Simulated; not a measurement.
# NbF6Hg2, PBE: a self-consistent calculation at fixed positions

Program: an electronic-structure code (development build), plane waves with its own PAW datasets. The cell is a known structure type with other elements put in, then strained and with its atoms displaced. It was generated, and needn't be a real material.

## Input

Lengths are in Å, energies in eV and positions fractional. Keys for the starting density, mixing and convergence are left out.

```yaml
crystal:
  lattice:
    - [2.739185, 4.700007, 0.042613]
    - [-2.667038, 4.658352, 0.007391]
    - [0.032766, 0.026856, 5.115476]
  atoms:
    - { symbol: Nb, position: [0.98762, 0.983848, 0.023695] }
    - { symbol: F, position: [0.344759, 0.675557, 0.281322] }
    - { symbol: F, position: [0.989519, 0.323686, 0.278347] }
    - { symbol: F, position: [0.636196, 0.013953, 0.283934] }
    - { symbol: F, position: [0.973969, 0.654997, 0.72072] }
    - { symbol: F, position: [0.738208, 0.279459, 0.722661] }
    - { symbol: F, position: [0.330401, 0.987821, 0.72566] }
    - { symbol: Hg, position: [0.33465, 0.322422, 0.537022] }
    - { symbol: Hg, position: [0.65649, 0.670324, 0.496217] }
kpoints:
  mp_grid: { grid: [4, 4, 4], shift: [0.0, 0.0, 0.5] }
magnetization:
  spin_polarized: false
scf:
  occupations: { method: fermi_dirac }
  lower_state_search: "off"
hamiltonian:
  pseudopotentials: { kind: paw }
  xc: pbe
basis:
  ecutwfc: 420
```

## Result

- Free energy: -37022.6719 eV per cell, -4113.6302 eV per atom (its zero depends on the PAW datasets)
- Energy extrapolated to zero smearing: -37022.4887 eV per cell
- Valence electrons: 95
- k-points at the start of the run: 32
- Spin: not polarised

Electrons near each atom are the smooth valence density's integral over a sphere (radii in Å: Nb 1.40, F 0.96, Hg 1.40). The spheres may overlap, only waves up to 11 Å⁻¹ are summed, and the values aren't ionic charges.

| Atom | Electrons |
|---|---|
| Nb 1 | 10.97 |
| F 2 | 6.74 |
| F 3 | 6.71 |
| F 4 | 6.76 |
| F 5 | 6.75 |
| F 6 | 6.71 |
| F 7 | 6.77 |
| Hg 8 | 18.83 |
| Hg 9 | 19.00 |

Long-wave Fourier components of the smooth valence density, as its integral over the cell times exp(-iG·r), in electrons:

| h k l | d, Å | Re | Im |
|---|---|---|---|
| 0 0 1 | 5.115 | -30.1 | 2.09 |
| 1 0 0 | 4.712 | -6.38 | 2.01 |
| 1 1 0 | 4.679 | -7.66 | -2.58 |
| 0 1 0 | 4.650 | -3.26 | -0.52 |
| 1 0 1 | 3.494 | 23.6 | 1.29 |
| 1 1 1 | 3.470 | 19.0 | -0.82 |
| 0 1 -1 | 3.451 | 16.5 | 2.21 |
| 1 0 -1 | 3.438 | 20.4 | -0.80 |
| 1 1 -1 | 3.434 | 23.7 | 5.99 |
| 0 1 1 | 3.431 | 22.8 | -0.64 |
| 2 1 0 | 2.720 | 15.5 | 1.94 |
| 1 -1 0 | 2.703 | 10.1 | 2.26 |
| 1 2 0 | 2.684 | 16.3 | 1.66 |
| 0 0 2 | 2.558 | -1.76 | -5.33 |

This state isn't known to be the ground state.
